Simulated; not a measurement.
# Cs2Ag6Se4, r2SCAN: a self-consistent calculation at fixed positions

Program: an electronic-structure code (development build), plane waves with its own PAW datasets. The cell is strained, with displaced atoms. It was generated, and needn't be a real material.

## Input

Lengths are in Å, energies in eV and positions fractional. Keys for the starting density, mixing and convergence are left out.

```yaml
crystal:
  lattice:
    - [0.04375, 4.531836, -0.074348]
    - [8.488204, -2.183453, -0.003453]
    - [3.596264, 0.175045, -8.641229]
  atoms:
    - { symbol: Cs, position: [0.12454, 0.272749, 0.962439] }
    - { symbol: Cs, position: [0.86251, 0.731098, 0.046318] }
    - { symbol: Ag, position: [0.592243, 0.186164, 0.354848] }
    - { symbol: Ag, position: [0.402601, 0.815316, 0.638073] }
    - { symbol: Se, position: [0.515904, 0.045835, 0.777747] }
    - { symbol: Se, position: [0.459116, 0.952789, 0.23025] }
    - { symbol: Ag, position: [0.050041, 0.105854, 0.606769] }
    - { symbol: Ag, position: [0.943483, 0.879725, 0.402858] }
    - { symbol: Se, position: [0.195932, 0.387165, 0.316575] }
    - { symbol: Se, position: [0.812855, 0.620192, 0.682747] }
    - { symbol: Ag, position: [0.689865, 0.370483, 0.565655] }
    - { symbol: Ag, position: [0.31416, 0.627374, 0.442532] }
kpoints:
  mp_grid: { grid: [4, 3, 2], shift: [0.0, 0.0, 0.0] }
magnetization:
  spin_polarized: false
scf:
  occupations: { method: cold, width: 0.0339 }
  lower_state_search: "off"
hamiltonian:
  pseudopotentials: { kind: paw }
  xc: r2scan
basis:
  ecutwfc: 500
```

## Result

- Free energy: -78914.2261 eV per cell, -6576.1855 eV per atom (its zero depends on the PAW datasets)
- Energy extrapolated to zero smearing: -78914.2261 eV per cell
- Valence electrons: 196
- k-points at the start of the run: 14
- Spin: not polarised

Electrons near each atom are the smooth valence density's integral over a sphere (radii in Å: Cs 1.40, Ag 1.40, Se 1.40). The spheres may overlap, only waves up to 11 Å⁻¹ are summed, and the values aren't ionic charges.

| Atom | Electrons |
|---|---|
| Cs 1 | 6.68 |
| Cs 2 | 6.68 |
| Ag 3 | 17.97 |
| Ag 4 | 17.98 |
| Se 5 | 15.02 |
| Se 6 | 15.04 |
| Ag 7 | 17.97 |
| Ag 8 | 18.03 |
| Se 9 | 14.96 |
| Se 10 | 14.98 |
| Ag 11 | 17.95 |
| Ag 12 | 17.98 |

Long-wave Fourier components of the smooth valence density, as the integral over the cell of the density times exp(-iG·r), in electrons:

| h k l | d, Å | Re | Im |
|---|---|---|---|
| 0 0 1 | 8.620 | -77.8 | 0.67 |
| 0 1 0 | 7.841 | 20.9 | 1.65 |
| 0 1 1 | 7.406 | -3.84 | -1.45 |
| 0 1 -1 | 4.926 | 11.7 | -3.26 |
| 0 1 2 | 4.607 | -10.0 | 2.88 |
| 1 0 0 | 4.358 | -17.7 | -1.70 |
| 1 -1 0 | 4.346 | -20.0 | -2.65 |
| 0 0 2 | 4.310 | -9.74 | -1.24 |
| 0 2 1 | 4.244 | 30.2 | 0.17 |
| 1 0 1 | 4.127 | -13.9 | 1.60 |
| 1 -1 -1 | 4.005 | -11.0 | 0.00 |
| 0 2 0 | 3.921 | -2.17 | 0.84 |
| 1 -1 1 | 3.767 | 16.4 | 0.75 |
| 0 2 2 | 3.703 | -26.1 | 1.48 |

This state isn't known to be the ground state.
